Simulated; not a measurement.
# Bi4O6K4, PBE: a self-consistent calculation at fixed positions

Program: an electronic-structure code (development build), plane waves with its own PAW datasets. The cell is a known structure type with other elements put in, then strained and with its atoms displaced. It was generated, and needn't be a real material.

## Input

Lengths are in Å, energies in eV and positions fractional. Keys for the starting density, mixing and convergence are left out.

```yaml
crystal:
  lattice:
    - [6.577964, 0.060058, 0.015519]
    - [0.062922, 7.0351, 0.088651]
    - [-2.945215, 0.051034, 6.043304]
  atoms:
    - { symbol: Bi, position: [0.342746, 0.125991, 0.067223] }
    - { symbol: Bi, position: [0.668626, 0.62543, 0.424665] }
    - { symbol: Bi, position: [0.67729, 0.873477, 0.93767] }
    - { symbol: Bi, position: [0.310974, 0.374882, 0.552522] }
    - { symbol: O, position: [0.391509, 0.376532, 0.261128] }
    - { symbol: O, position: [0.616494, 0.878115, 0.241773] }
    - { symbol: O, position: [0.604739, 0.61473, 0.73808] }
    - { symbol: O, position: [0.394848, 0.11484, 0.771987] }
    - { symbol: K, position: [0.18392, 0.854638, 0.427034] }
    - { symbol: K, position: [0.821155, 0.348935, 0.087658] }
    - { symbol: K, position: [0.811169, 0.152545, 0.579998] }
    - { symbol: K, position: [0.190941, 0.650314, 0.934624] }
    - { symbol: O, position: [0.000925, 0.9999, 0.010043] }
    - { symbol: O, position: [0.9988, 0.504555, 0.484617] }
kpoints:
  mp_grid: { grid: [3, 3, 3], shift: [0.5, 0.5, 0.5] }
magnetization:
  spin_polarized: false
scf:
  occupations: { method: fermi_dirac }
  lower_state_search: "off"
hamiltonian:
  pseudopotentials: { kind: paw }
  xc: pbe
basis:
  ecutwfc: 420
```

## Result

- Free energy: -59136.3026 eV per cell, -4224.0216 eV per atom (its zero depends on the PAW datasets)
- Energy extrapolated to zero smearing: -59136.2088 eV per cell
- Valence electrons: 132
- k-points at the start of the run: 14
- Spin: not polarised

Electrons near each atom are the smooth valence density's integral over a sphere (radii in Å: Bi 1.40, O 0.95, K 1.40). The spheres may overlap, only waves up to 11 Å⁻¹ are summed, and the values aren't ionic charges.

| Atom | Electrons |
|---|---|
| Bi 1 | 12.95 |
| Bi 2 | 12.96 |
| Bi 3 | 12.93 |
| Bi 4 | 12.96 |
| O 5 | 5.63 |
| O 6 | 5.66 |
| O 7 | 5.58 |
| O 8 | 5.63 |
| K 9 | 7.89 |
| K 10 | 7.90 |
| K 11 | 7.88 |
| K 12 | 7.88 |
| O 13 | 5.60 |
| O 14 | 5.66 |

Long-wave Fourier components of the smooth valence density, as its integral over the cell times exp(-iG·r), in electrons:

| h k l | d, Å | Re | Im |
|---|---|---|---|
| 0 1 0 | 7.032 | 0.04 | -0.07 |
| 0 0 1 | 6.049 | 0.27 | -3.57 |
| 1 0 0 | 5.918 | -17.4 | 0.17 |
| 1 0 -1 | 5.634 | -1.81 | 1.03 |
| 0 1 1 | 4.645 | 26.4 | 1.87 |
| 1 1 0 | 4.590 | -17.9 | 0.74 |
| 0 1 -1 | 4.529 | 26.6 | -0.92 |
| 1 -1 0 | 4.468 | 16.1 | 0.87 |
| 1 1 -1 | 4.402 | -1.40 | 0.17 |
| 1 -1 -1 | 4.392 | -1.01 | -0.07 |
| 1 0 1 | 3.530 | -0.91 | 0.73 |
| 0 2 0 | 3.516 | 4.20 | -0.10 |
| 1 0 -2 | 3.350 | 21.8 | -1.58 |
| 2 0 -1 | 3.283 | 1.52 | 3.18 |

This state isn't known to be the ground state.
